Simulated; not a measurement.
# Hg6Si2O7, PBE: a self-consistent calculation at fixed positions

Program: an electronic-structure code (development build), plane waves with its own PAW datasets. The cell matches entry 9001301 of the Crystallography Open Database, at 0.989 times its volume per atom.

## Input

Lengths are in Å, energies in eV and positions fractional. Keys for the starting density, mixing and convergence are left out.

```yaml
crystal:
  lattice:
    - [5.856379, 3.825204, 0.0]
    - [5.856379, -3.825204, 0.0]
    - [2.210099, 0.0, -5.545271]
  atoms:
    - { symbol: Hg, position: [0.114, 0.114, 0.951] }
    - { symbol: Hg, position: [0.886, 0.886, 0.049] }
    - { symbol: Hg, position: [0.3578, 0.8732, 0.4211] }
    - { symbol: Hg, position: [0.1268, 0.6422, 0.5789] }
    - { symbol: Hg, position: [0.6422, 0.1268, 0.5789] }
    - { symbol: Hg, position: [0.8732, 0.3578, 0.4211] }
    - { symbol: Si, position: [0.6491, 0.6491, 0.895] }
    - { symbol: Si, position: [0.3509, 0.3509, 0.105] }
    - { symbol: O, position: [0.303, 0.303, 0.887] }
    - { symbol: O, position: [0.697, 0.697, 0.113] }
    - { symbol: O, position: [0.479, 0.143, 0.272] }
    - { symbol: O, position: [0.857, 0.521, 0.728] }
    - { symbol: O, position: [0.521, 0.857, 0.728] }
    - { symbol: O, position: [0.143, 0.479, 0.272] }
    - { symbol: O, position: [0.5, 0.5, 0.0] }
kpoints:
  mp_grid: { grid: [3, 3, 3], shift: [0.5, 0.5, 0.5] }
magnetization:
  spin_polarized: false
scf:
  occupations: { method: fermi_dirac }
  lower_state_search: "off"
hamiltonian:
  pseudopotentials: { kind: paw }
  xc: pbe
basis:
  ecutwfc: 420
```

## Result

- Free energy: -88125.0752 eV per cell, -5875.0050 eV per atom (its zero depends on the PAW datasets)
- Energy extrapolated to zero smearing: -88125.0752 eV per cell
- Valence electrons: 170
- k-points at the start of the run: 10
- Spin: not polarised

Electrons near each atom are the smooth valence density's integral over a sphere (radii in Å: Hg 1.40, Si 1.40, O 0.95). The spheres may overlap, only waves up to 11 Å⁻¹ are summed, and the values aren't ionic charges.

| Atom | Electrons |
|---|---|
| Hg 1 | 18.62 |
| Hg 2 | 18.62 |
| Hg 3 | 18.60 |
| Hg 4 | 18.60 |
| Hg 5 | 18.60 |
| Hg 6 | 18.60 |
| Si 7 | 7.81 |
| Si 8 | 7.81 |
| O 9 | 5.82 |
| O 10 | 5.82 |
| O 11 | 5.81 |
| O 12 | 5.81 |
| O 13 | 5.81 |
| O 14 | 5.81 |
| O 15 | 5.99 |

Long-wave Fourier components of the smooth valence density, as its integral over the cell times exp(-iG·r), in electrons:

| h k l | d, Å | Re | Im |
|---|---|---|---|
| 0 1 0 | 6.258 | 12.3 | 0.00 |
| 1 0 0 | 6.258 | 12.3 | 0.00 |
| 0 0 1 | 5.545 | -12.6 | 0.00 |
| 1 1 0 | 5.440 | -7.47 | 0.00 |
| 1 1 1 | 4.893 | -10.5 | 0.00 |
| 0 1 1 | 4.674 | 11.7 | 0.00 |
| 1 0 1 | 4.674 | 11.7 | 0.00 |
| 1 -1 0 | 3.825 | -21.3 | 0.00 |
| 0 1 -1 | 3.771 | 10.3 | 0.00 |
| 1 0 -1 | 3.771 | 10.3 | 0.00 |
| 2 1 1 | 3.356 | -4.87 | 0.00 |
| 1 2 1 | 3.356 | -4.87 | 0.00 |
| 1 1 -1 | 3.318 | 4.73 | 0.00 |
| 2 1 0 | 3.277 | -1.76 | 0.00 |

This state isn't known to be the ground state.
